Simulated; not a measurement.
# Al6Y6Ge4Ni2, a composed functional: a self-consistent calculation at fixed positions

Program: an electronic-structure code (development build), plane waves with its own PAW datasets. The cell is strained, with displaced atoms. It was generated, and needn't be a real material.

## Input

Lengths are in Å, energies in eV and positions fractional. Keys for the starting density, mixing and convergence are left out.

```yaml
crystal:
  lattice:
    - [3.493906, 6.268124, -0.097251]
    - [-3.597254, 6.327792, 0.037485]
    - [-0.161204, -0.041284, 8.541008]
  atoms:
    - { symbol: Al, position: [0.223438, 0.776686, 0.25201] }
    - { symbol: Al, position: [0.240773, 0.745991, 0.743926] }
    - { symbol: Al, position: [0.802174, 0.987204, 0.245943] }
    - { symbol: Al, position: [0.779092, 0.02933, 0.744266] }
    - { symbol: Al, position: [0.989286, 0.238994, 0.261978] }
    - { symbol: Al, position: [0.006509, 0.223157, 0.765691] }
    - { symbol: "Y", position: [0.57211, 0.419606, 0.995108] }
    - { symbol: "Y", position: [0.601026, 0.408287, 0.51359] }
    - { symbol: "Y", position: [0.40866, 0.981608, 0.005829] }
    - { symbol: "Y", position: [0.383999, 0.984778, 0.509386] }
    - { symbol: "Y", position: [0.997858, 0.597395, 0.025223] }
    - { symbol: "Y", position: [0.980237, 0.625741, 0.51713] }
    - { symbol: Ge, position: [0.343077, 0.328269, 0.24756] }
    - { symbol: Ge, position: [0.31738, 0.310711, 0.760718] }
    - { symbol: Ge, position: [0.67365, 0.656154, 0.235756] }
    - { symbol: Ge, position: [0.680729, 0.653958, 0.740887] }
    - { symbol: Ni, position: [0.962033, 0.035447, 0.020472] }
    - { symbol: Ni, position: [0.986823, 0.008269, 0.522949] }
kpoints:
  mp_grid: { grid: [3, 3, 2], shift: [0.0, 0.0, 0.0] }
magnetization:
  spin_polarized: false
scf:
  occupations: { method: gaussian, width: 0.0122 }
  lower_state_search: "off"
hamiltonian:
  pseudopotentials: { kind: paw }
  xc: { exchange: pbe, correlation: lyp }
basis:
  ecutwfc: 420
```

## Result

- Free energy: -55184.6468 eV per cell, -3065.8137 eV per atom (its zero depends on the PAW datasets)
- Energy extrapolated to zero smearing: -55184.6460 eV per cell
- Valence electrons: 176
- k-points at the start of the run: 10
- Spin: not polarised

Electrons near each atom are the smooth valence density's integral over a sphere (radii in Å: Al 1.40, Y 1.40, Ge 1.40, Ni 1.38). The spheres may overlap, only waves up to 11 Å⁻¹ are summed, and the values aren't ionic charges.

| Atom | Electrons |
|---|---|
| Al 1 | 2.04 |
| Al 2 | 2.02 |
| Al 3 | 2.13 |
| Al 4 | 2.12 |
| Al 5 | 2.05 |
| Al 6 | 2.11 |
| Y 7 | 8.91 |
| Y 8 | 8.89 |
| Y 9 | 8.90 |
| Y 10 | 8.90 |
| Y 11 | 8.92 |
| Y 12 | 8.90 |
| Ge 13 | 13.00 |
| Ge 14 | 13.05 |
| Ge 15 | 13.11 |
| Ge 16 | 13.09 |
| Ni 17 | 17.68 |
| Ni 18 | 17.75 |

Long-wave Fourier components of the smooth valence density, as its integral over the cell times exp(-iG·r), in electrons:

| h k l | d, Å | Re | Im |
|---|---|---|---|
| 0 0 1 | 8.536 | 1.44 | 1.13 |
| 1 1 0 | 6.297 | 2.80 | -2.70 |
| 0 1 0 | 6.221 | 2.03 | -2.61 |
| 1 0 0 | 6.132 | 3.84 | 5.56 |
| 0 1 1 | 5.097 | -0.85 | -2.94 |
| 1 1 -1 | 5.092 | -3.97 | 2.63 |
| 1 0 -1 | 5.072 | -3.16 | 0.09 |
| 1 1 1 | 5.043 | 0.21 | 0.01 |
| 0 1 -1 | 4.961 | -3.44 | -4.90 |
| 1 0 1 | 4.893 | -1.87 | 1.56 |
| 0 0 2 | 4.268 | 19.4 | -16.4 |
| 1 2 0 | 3.639 | 54.3 | -22.9 |
| 2 1 0 | 3.585 | 50.8 | 29.7 |
| 0 1 2 | 3.567 | 44.0 | -4.01 |

This state isn't known to be the ground state.
